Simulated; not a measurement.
# ReF6YLa2, HSE06: a self-consistent calculation at fixed positions

Program: an electronic-structure code (development build), plane waves with its own PAW datasets. The cell is a known structure type with other elements put in, at an estimated volume. It was generated, and needn't be a real material.

## Input

Lengths are in Å, energies in eV and positions fractional. Keys for the starting density, mixing and convergence are left out.

```yaml
crystal:
  lattice:
    - [0.0, 4.255705, 4.255705]
    - [4.255705, 0.0, 4.255705]
    - [4.255705, 4.255705, 0.0]
  atoms:
    - { symbol: Re, position: [0.0, 0.0, 0.0] }
    - { symbol: F, position: [0.75, 0.25, 0.25] }
    - { symbol: F, position: [0.25, 0.75, 0.25] }
    - { symbol: F, position: [0.25, 0.75, 0.75] }
    - { symbol: F, position: [0.75, 0.25, 0.75] }
    - { symbol: F, position: [0.25, 0.25, 0.75] }
    - { symbol: F, position: [0.75, 0.75, 0.25] }
    - { symbol: "Y", position: [0.5, 0.5, 0.5] }
    - { symbol: La, position: [0.25, 0.25, 0.25] }
    - { symbol: La, position: [0.75, 0.75, 0.75] }
kpoints:
  mp_grid: { grid: [2, 2, 2], shift: [0, 0, 0] }
magnetization:
  spin_polarized: false
scf:
  occupations: { method: fermi_dirac, width: 0.1095 }
hamiltonian:
  pseudopotentials: { kind: paw }
  xc: hse06
basis:
  ecutwfc: 420
```

## Result

The hybrid ran on the mesh above. Its free energy and density were then corrected to a 4×4×4 mesh, by adding the change that a PBE run showed between the two meshes.

- Free energy: -32078.3381 eV per cell, -3207.8338 eV per atom (its zero depends on the PAW datasets)
- Valence electrons: 90
- k-points at the start of the run: 3
- Spin: not polarised

Electrons near each atom are the smooth valence density's integral over a sphere (radii in Å: Re 1.40, F 0.96, Y 1.40, La 1.40). The spheres may overlap, only waves up to 11 Å⁻¹ are summed, and the values aren't ionic charges.

| Atom | Electrons |
|---|---|
| Re 1 | 13.76 |
| F 2 | 6.78 |
| F 3 | 6.78 |
| F 4 | 6.78 |
| F 5 | 6.78 |
| F 6 | 6.78 |
| F 7 | 6.78 |
| Y 8 | 9.29 |
| La 9 | 8.20 |
| La 10 | 8.20 |

Long-wave Fourier components of the smooth valence density, as its integral over the cell times exp(-iG·r), in electrons:

| h k l | d, Å | Re | Im |
|---|---|---|---|
| 0 0 1 | 4.914 | 3.98 | 0.00 |
| 0 1 0 | 4.914 | 3.98 | 0.00 |
| 1 0 0 | 4.914 | 3.98 | 0.00 |
| 1 1 1 | 4.914 | 3.98 | 0.00 |
| 0 1 1 | 4.256 | 17.9 | 0.00 |
| 1 0 1 | 4.256 | 17.9 | 0.00 |
| 1 1 0 | 4.256 | 17.9 | 0.00 |
| 0 1 -1 | 3.009 | 10.6 | 0.00 |
| 1 0 -1 | 3.009 | 10.6 | 0.00 |
| 1 1 2 | 3.009 | 10.6 | 0.00 |
| 1 2 1 | 3.009 | 10.6 | 0.00 |
| 1 -1 0 | 3.009 | 10.6 | 0.00 |
| 2 1 1 | 3.009 | 10.6 | 0.00 |
| 0 1 2 | 2.566 | 2.50 | 0.00 |

This state isn't known to be the ground state.
